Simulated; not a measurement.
# S2IrCr, r2SCAN with spin-orbit coupling: a self-consistent calculation at fixed positions

Program: an electronic-structure code (development build), plane waves with its own PAW datasets. The cell is a known structure type with other elements put in, then strained and with its atoms displaced. It was generated, and needn't be a real material.

## Input

Lengths are in Å, energies in eV and positions fractional. Keys for the starting density, mixing and convergence are left out.

```yaml
crystal:
  lattice:
    - [1.76657, 3.09915, -0.020167]
    - [-1.814246, 3.126676, 0.017649]
    - [-0.051753, -2.077873, 6.061134]
  atoms:
    - { symbol: S, position: [0.729807, 0.738899, 0.199443] }
    - { symbol: S, position: [0.256973, 0.270251, 0.781693] }
    - { symbol: Ir, position: [0.864602, 0.852699, 0.558648] }
    - { symbol: Cr, position: [0.000206, 0.003328, 0.006794] }
kpoints:
  mp_grid: { grid: [6, 6, 3], shift: [0.0, 0.5, 0.5] }
magnetization:
  noncollinear: true
  spin_orbit: true
scf:
  occupations: { method: fermi_dirac }
hamiltonian:
  pseudopotentials: { kind: paw_fr }
  xc: r2scan
basis:
  ecutwfc: 500
```

## Result

- Free energy: -17116.2253 eV per cell, -4279.0563 eV per atom (its zero depends on the PAW datasets)
- Energy extrapolated to zero smearing: -17116.1282 eV per cell
- Valence electrons: 43
- k-points at the start of the run: 54
- Spin: spinor wavefunctions, with every site's spin moment under 0.01 μB

Electrons near each atom are the smooth valence density's integral over a sphere (radii in Å: S 1.32, Ir 1.40, Cr 1.40). The spheres may overlap, only waves up to 11 Å⁻¹ are summed, and the values aren't ionic charges.

| Atom | Electrons |
|---|---|
| S 1 | 5.72 |
| S 2 | 5.55 |
| Ir 3 | 16.02 |
| Cr 4 | 13.51 |

Long-wave Fourier components of the smooth valence density, as its integral over the cell times exp(-iG·r), in electrons:

| h k l | d, Å | Re | Im |
|---|---|---|---|
| 0 0 1 | 6.059 | 1.16 | 4.86 |
| 0 1 0 | 3.088 | 15.1 | 8.03 |
| 1 1 -1 | 3.068 | 14.6 | -8.35 |
| 1 0 0 | 3.030 | 15.6 | 7.54 |
| 0 0 2 | 3.030 | 12.3 | -8.10 |
| 1 1 0 | 2.944 | 2.38 | 9.28 |
| 0 1 -1 | 2.938 | 1.72 | -8.73 |
| 1 0 -1 | 2.937 | 1.01 | -8.64 |
| 0 1 1 | 2.597 | 4.79 | -4.90 |
| 1 1 -2 | 2.569 | 5.06 | 5.06 |
| 1 0 1 | 2.529 | 4.29 | -3.79 |
| 1 0 -2 | 2.374 | 6.36 | 8.22 |
| 1 1 1 | 2.363 | 5.22 | -7.92 |
| 0 1 -2 | 2.348 | 5.79 | 8.02 |

A later search on this cell and these settings reached a lower state, so the state above isn't the ground state.
